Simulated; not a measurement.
# Ho3NLi6, PBE: a self-consistent calculation at fixed positions

Program: an electronic-structure code (development build), plane waves with its own PAW datasets. The cell is a known structure type with other elements put in, at an estimated volume. It was generated, and needn't be a real material.

## Input

Lengths are in Å, energies in eV and positions fractional. Keys for the starting density, mixing and convergence are left out.

```yaml
crystal:
  lattice:
    - [0.0, 4.35596674, 4.35596674]
    - [4.35596674, 0.0, 4.35596674]
    - [4.35596674, 4.35596674, 0.0]
  atoms:
    - { symbol: Ho, position: [0.0, 0.0, 0.0], spin: 4.0 }
    - { symbol: Ho, position: [0.25, 0.25, 0.25], spin: 4.0 }
    - { symbol: Ho, position: [0.75, 0.75, 0.75], spin: 4.0 }
    - { symbol: "N", position: [0.5, 0.5, 0.5] }
    - { symbol: Li, position: [0.6779, 0.3221, 0.6779] }
    - { symbol: Li, position: [0.6779, 0.3221, 0.3221] }
    - { symbol: Li, position: [0.3221, 0.6779, 0.3221] }
    - { symbol: Li, position: [0.3221, 0.6779, 0.6779] }
    - { symbol: Li, position: [0.6779, 0.6779, 0.3221] }
    - { symbol: Li, position: [0.3221, 0.3221, 0.6779] }
kpoints:
  mp_grid: { grid: [4, 4, 4], shift: [0.0, 0.0, 0.0] }
magnetization:
  spin_polarized: true
scf:
  occupations: { method: fermi_dirac }
hamiltonian:
  pseudopotentials: { kind: paw }
  xc: pbe
basis:
  ecutwfc: 420
```

## Result

- Free energy: -35564.5872 eV per cell, -3556.4587 eV per atom (its zero depends on the PAW datasets)
- Energy extrapolated to zero smearing: -35564.3257 eV per cell
- Valence electrons: 86
- k-points at the start of the run: 36 (the crystal's symmetry wasn't imposed)
- Spin: collinear
- Total spin moment of the cell: about 12.8 μB

Electrons near each atom are the smooth valence density's integral over a sphere (radii in Å: Ho 1.40, N 1.02, Li 1.40). The spheres may overlap, only waves up to 11 Å⁻¹ are summed, and the values aren't ionic charges. The spin moments are the program's own, from other spheres that don't overlap.

| Atom | Electrons | Spin moment, μB |
|---|---|---|
| Ho 1 | 18.95 | 3.62 |
| Ho 2 | 18.84 | 3.64 |
| Ho 3 | 18.84 | 3.64 |
| N 4 | 5.36 | 0.02 |
| Li 5 | 4.42 | 0.01 |
| Li 6 | 4.42 | 0.01 |
| Li 7 | 4.42 | 0.01 |
| Li 8 | 4.42 | 0.01 |
| Li 9 | 4.42 | 0.01 |
| Li 10 | 4.42 | 0.01 |

Long-wave Fourier components of the smooth valence density, as its integral over the cell times exp(-iG·r), in electrons:

| h k l | d, Å | Re | Im |
|---|---|---|---|
| 0 0 1 | 5.030 | 6.42 | 0.00 |
| 0 1 0 | 5.030 | 6.42 | 0.00 |
| 1 0 0 | 5.030 | 6.42 | 0.00 |
| 1 1 1 | 5.030 | 6.42 | 0.00 |
| 0 1 1 | 4.356 | -5.66 | 0.00 |
| 1 0 1 | 4.356 | -5.66 | 0.00 |
| 1 1 0 | 4.356 | -5.66 | 0.00 |
| 0 1 -1 | 3.080 | 44.1 | 0.00 |
| 1 0 -1 | 3.080 | 44.1 | 0.00 |
| 1 1 2 | 3.080 | 44.1 | 0.00 |
| 1 2 1 | 3.080 | 44.1 | 0.00 |
| 1 -1 0 | 3.080 | 44.1 | 0.00 |
| 2 1 1 | 3.080 | 44.1 | 0.00 |
| 0 1 2 | 2.627 | 9.28 | 0.00 |

This state isn't known to be the ground state. An open f shell has many self-consistent states, and a run often ends in a higher one.
